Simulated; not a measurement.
# F3Mo, PBE: a self-consistent calculation at fixed positions

Program: an electronic-structure code (development build), plane waves with its own PAW datasets. The cell is strained, with displaced atoms. It was generated, and needn't be a real material.

## Input

Lengths are in Å, energies in eV and positions fractional. Keys for the starting density, mixing and convergence are left out.

```yaml
crystal:
  lattice:
    - [3.873378, 0.111668, -0.165845]
    - [0.111668, 3.819545, -0.002895]
    - [-0.165845, -0.002895, 3.993368]
  atoms:
    - { symbol: F, position: [0.502055, 0.009551, 0.990408] }
    - { symbol: F, position: [0.998488, 0.496499, 0.995331] }
    - { symbol: F, position: [0.020686, 0.00541, 0.494287] }
    - { symbol: Mo, position: [0.999978, 0.999382, 0.018134] }
kpoints:
  mp_grid: { grid: [5, 5, 5], shift: [0.0, 0.5, 0.5] }
magnetization:
  spin_polarized: false
scf:
  occupations: { method: fermi_dirac }
  lower_state_search: "off"
hamiltonian:
  pseudopotentials: { kind: paw }
  xc: pbe
basis:
  ecutwfc: 420
```

## Result

- Free energy: -7380.3295 eV per cell, -1845.0824 eV per atom (its zero depends on the PAW datasets)
- Energy extrapolated to zero smearing: -7380.2638 eV per cell
- Valence electrons: 35
- k-points at the start of the run: 63
- Spin: not polarised

Electrons near each atom are the smooth valence density's integral over a sphere (radii in Å: F 0.96, Mo 1.40). The spheres may overlap, only waves up to 11 Å⁻¹ are summed, and the values aren't ionic charges.

| Atom | Electrons |
|---|---|
| F 1 | 6.82 |
| F 2 | 6.84 |
| F 3 | 6.79 |
| Mo 4 | 13.53 |

Long-wave Fourier components of the smooth valence density, as the integral over the cell of the density times exp(-iG·r), in electrons:

| h k l | d, Å | Re | Im |
|---|---|---|---|
| 0 0 1 | 3.983 | 15.6 | -0.76 |
| 1 0 0 | 3.858 | 15.4 | -0.65 |
| 0 1 0 | 3.815 | 15.4 | -0.66 |
| 1 0 -1 | 2.896 | 2.11 | 2.03 |
| 1 1 0 | 2.795 | 1.87 | -0.61 |
| 0 1 1 | 2.758 | 1.80 | -1.06 |
| 0 1 -1 | 2.752 | 1.75 | 0.62 |
| 1 0 1 | 2.661 | 1.64 | -0.34 |
| 1 -1 0 | 2.637 | 1.60 | -0.68 |
| 1 1 -1 | 2.354 | -8.01 | 2.22 |
| 1 -1 -1 | 2.261 | -7.96 | 1.45 |
| 1 1 1 | 2.227 | -7.90 | -0.24 |
| 1 -1 1 | 2.142 | -7.78 | -0.87 |
| 0 0 2 | 1.991 | 16.2 | 0.01 |

This state isn't known to be the ground state.
